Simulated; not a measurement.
# TiSe2, PBE: a self-consistent calculation at fixed positions

Program: an electronic-structure code (development build), plane waves with its own PAW datasets. The cell is strained, with displaced atoms. It was generated, and needn't be a real material.

## Input

Lengths are in Å, energies in eV and positions fractional. Keys for the starting density, mixing and convergence are left out.

```yaml
crystal:
  lattice:
    - [3.562701, 0.041889, 0.070919]
    - [-1.745074, 3.083846, -0.04466]
    - [0.12034, -0.018026, 6.051874]
  atoms:
    - { symbol: Ti, position: [0.989067, 0.00724, 0.992312] }
    - { symbol: Se, position: [0.388574, 0.716582, 0.245866] }
    - { symbol: Se, position: [0.654085, 0.311304, 0.750195] }
kpoints:
  mp_grid: { grid: [6, 6, 3], shift: [0.5, 0.0, 0.0] }
magnetization:
  spin_polarized: false
scf:
  occupations: { method: fermi_dirac }
  lower_state_search: "off"
hamiltonian:
  pseudopotentials: { kind: paw }
  xc: pbe
basis:
  ecutwfc: 420
```

## Result

- Free energy: -13441.0279 eV per cell, -4480.3426 eV per atom (its zero depends on the PAW datasets)
- Energy extrapolated to zero smearing: -13441.0153 eV per cell
- Valence electrons: 44
- k-points at the start of the run: 54
- Spin: not polarised

Electrons near each atom are the smooth valence density's integral over a sphere (radii in Å: Ti 1.40, Se 1.40). The spheres may overlap, only waves up to 11 Å⁻¹ are summed, and the values aren't ionic charges.

| Atom | Electrons |
|---|---|
| Ti 1 | 11.01 |
| Se 2 | 15.07 |
| Se 3 | 15.10 |

Long-wave Fourier components of the smooth valence density, as its integral over the cell times exp(-iG·r), in electrons:

| h k l | d, Å | Re | Im |
|---|---|---|---|
| 0 0 1 | 6.048 | 10.7 | 0.50 |
| 1 0 0 | 3.120 | -7.43 | 2.54 |
| 0 1 0 | 3.104 | 0.93 | 0.24 |
| 1 -1 0 | 3.057 | -3.96 | 1.38 |
| 0 0 2 | 3.024 | -14.6 | 0.16 |
| 1 0 1 | 2.809 | -8.76 | 2.73 |
| 1 -1 1 | 2.771 | 24.2 | 0.50 |
| 0 1 -1 | 2.769 | -13.0 | 1.35 |
| 0 1 1 | 2.754 | 26.3 | -1.45 |
| 1 0 -1 | 2.738 | 21.4 | -2.02 |
| 1 -1 -1 | 2.688 | -10.9 | 1.49 |
| 1 0 2 | 2.207 | 16.4 | -0.30 |
| 1 -1 2 | 2.192 | 14.4 | 0.90 |
| 0 1 -2 | 2.173 | 9.61 | -1.23 |

This state isn't known to be the ground state.
